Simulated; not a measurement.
# Ga2N7SrLi2, r2SCAN: a self-consistent calculation at fixed positions

Program: an electronic-structure code (development build), plane waves with its own PAW datasets. The cell is a known structure type with other elements put in, then strained and with its atoms displaced. It was generated, and needn't be a real material.

## Input

Lengths are in Å, energies in eV and positions fractional. Keys for the starting density, mixing and convergence are left out.

```yaml
crystal:
  lattice:
    - [-0.022652, 4.14631, 0.090671]
    - [4.021212, -0.022652, 0.003687]
    - [1.990786, 1.852936, -9.448495]
  atoms:
    - { symbol: Ga, position: [0.385249, 0.38765, 0.232144] }
    - { symbol: Ga, position: [0.618861, 0.61659, 0.766801] }
    - { symbol: "N", position: [0.280491, 0.290433, 0.434905] }
    - { symbol: "N", position: [0.715693, 0.719233, 0.566553] }
    - { symbol: "N", position: [0.612377, 0.093298, 0.797603] }
    - { symbol: "N", position: [0.102082, 0.605299, 0.802603] }
    - { symbol: "N", position: [0.399837, 0.902125, 0.199728] }
    - { symbol: "N", position: [0.895557, 0.386018, 0.204847] }
    - { symbol: Sr, position: [0.003375, 0.995348, 0.002543] }
    - { symbol: "N", position: [0.499023, 0.496786, 0.999762] }
    - { symbol: Li, position: [0.750944, 0.252263, 0.499002] }
    - { symbol: Li, position: [0.236819, 0.743588, 0.501705] }
kpoints:
  mp_grid: { grid: [5, 5, 2], shift: [0.5, 0.5, 0.0] }
magnetization:
  spin_polarized: false
scf:
  occupations: { method: methfessel_paxton, width: 0.014 }
hamiltonian:
  pseudopotentials: { kind: paw }
  xc: r2scan
basis:
  ecutwfc: 500
```

## Result

- Free energy: -14226.1441 eV per cell, -1185.5120 eV per atom (its zero depends on the PAW datasets)
- Energy extrapolated to zero smearing: -14226.1441 eV per cell
- Valence electrons: 77
- k-points at the start of the run: 26
- Spin: not polarised

Electrons near each atom are the smooth valence density's integral over a sphere (radii in Å: Ga 1.40, N 1.02, Sr 1.40, Li 1.40). The spheres may overlap, only waves up to 11 Å⁻¹ are summed, and the values aren't ionic charges.

| Atom | Electrons |
|---|---|
| Ga 1 | 12.68 |
| Ga 2 | 12.71 |
| N 3 | 4.54 |
| N 4 | 4.56 |
| N 5 | 4.50 |
| N 6 | 4.47 |
| N 7 | 4.51 |
| N 8 | 4.48 |
| Sr 9 | 8.07 |
| N 10 | 4.44 |
| Li 11 | 3.06 |
| Li 12 | 3.07 |

Long-wave Fourier components of the smooth valence density, as its integral over the cell times exp(-iG·r), in electrons:

| h k l | d, Å | Re | Im |
|---|---|---|---|
| 0 0 1 | 9.489 | 7.91 | -0.12 |
| 0 0 2 | 4.744 | -13.4 | -0.21 |
| 1 0 0 | 4.085 | -14.4 | 0.32 |
| 1 0 1 | 4.011 | -15.0 | -0.04 |
| 0 1 0 | 3.935 | -14.6 | 0.29 |
| 0 1 1 | 3.932 | -14.7 | 0.31 |
| 1 0 -1 | 3.538 | 17.5 | -0.38 |
| 1 0 2 | 3.398 | 17.0 | -0.32 |
| 0 1 -1 | 3.397 | 17.7 | 0.00 |
| 0 1 2 | 3.390 | 16.5 | -0.45 |
| 0 0 3 | 3.163 | -14.7 | 0.03 |
| 1 -1 0 | 2.902 | 15.4 | 0.40 |
| 1 1 1 | 2.869 | 15.2 | -0.66 |
| 1 0 -2 | 2.862 | 11.2 | -1.07 |

This state isn't known to be the ground state.
